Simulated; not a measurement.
# Yb2P2O8, a composed functional: a self-consistent calculation at fixed positions

Program: an electronic-structure code (development build), plane waves with its own PAW datasets. The cell is a known structure type with other elements put in, then strained and with its atoms displaced. It was generated, and needn't be a real material.

## Input

Lengths are in Å, energies in eV and positions fractional. Keys for the starting density, mixing and convergence are left out.

```yaml
crystal:
  lattice:
    - [-3.334219, 3.340574, 2.93215]
    - [3.360038, -3.358741, 2.98245]
    - [3.34539, 3.369913, -2.952925]
  atoms:
    - { symbol: Yb, position: [0.882867, 0.141768, 0.71869] }
    - { symbol: Yb, position: [0.129643, 0.867315, 0.276963] }
    - { symbol: P, position: [0.627046, 0.378579, 0.248942] }
    - { symbol: P, position: [0.37261, 0.609931, 0.741742] }
    - { symbol: O, position: [0.320887, 0.221608, 0.09074] }
    - { symbol: O, position: [0.200343, 0.608782, 0.921433] }
    - { symbol: O, position: [0.676932, 0.261145, 0.417059] }
    - { symbol: O, position: [0.191943, 0.318107, 0.566113] }
    - { symbol: O, position: [0.707913, 0.792988, 0.940051] }
    - { symbol: O, position: [0.750969, 0.670057, 0.430994] }
    - { symbol: O, position: [0.328771, 0.758155, 0.567168] }
    - { symbol: O, position: [0.772365, 0.377628, 0.073121] }
kpoints:
  mp_grid: { grid: [4, 4, 4], shift: [0.5, 0.0, 0.5] }
magnetization:
  spin_polarized: false
scf:
  occupations: { method: fermi_dirac, width: 0.0702 }
  lower_state_search: "off"
hamiltonian:
  pseudopotentials: { kind: paw }
  xc:
    exchange: { pbe: { weight: 1.0, kappa: 1.221, mu: 0.2072 } }
    correlation: lda
basis:
  ecutwfc: 420
```

## Result

- Free energy: -33884.5178 eV per cell, -2823.7098 eV per atom (its zero depends on the PAW datasets)
- Energy extrapolated to zero smearing: -33884.3442 eV per cell
- Valence electrons: 106
- k-points at the start of the run: 32
- Spin: not polarised

Electrons near each atom are the smooth valence density's integral over a sphere (radii in Å: Yb 1.40, P 1.39, O 0.95). The spheres may overlap, only waves up to 11 Å⁻¹ are summed, and the values aren't ionic charges.

| Atom | Electrons |
|---|---|
| Yb 1 | 22.19 |
| Yb 2 | 22.10 |
| P 3 | 13.90 |
| P 4 | 11.45 |
| O 5 | 6.17 |
| O 6 | 6.00 |
| O 7 | 6.26 |
| O 8 | 6.28 |
| O 9 | 5.97 |
| O 10 | 6.19 |
| O 11 | 6.07 |
| O 12 | 6.11 |

Long-wave Fourier components of the smooth valence density, as its integral over the cell times exp(-iG·r), in electrons:

| h k l | d, Å | Re | Im |
|---|---|---|---|
| 0 0 1 | 4.751 | -7.61 | -1.53 |
| 1 -1 0 | 4.735 | -3.21 | -0.01 |
| 0 1 0 | 4.455 | 10.6 | -1.51 |
| 0 1 -1 | 4.451 | -21.4 | 1.08 |
| 1 0 0 | 4.423 | 19.6 | -0.04 |
| 1 0 -1 | 4.416 | 10.4 | -2.37 |
| 1 -1 1 | 3.355 | -46.2 | -2.28 |
| 1 -1 -1 | 3.353 | 48.7 | -1.38 |
| 1 1 -1 | 2.957 | -9.75 | 4.95 |
| 1 -2 0 | 2.683 | -12.0 | -0.92 |
| 0 1 1 | 2.683 | 10.1 | -0.23 |
| 1 -2 1 | 2.683 | 1.95 | -1.67 |
| 0 1 -2 | 2.680 | -3.49 | 2.86 |
| 1 0 1 | 2.677 | -15.0 | 3.07 |

This state isn't known to be the ground state.
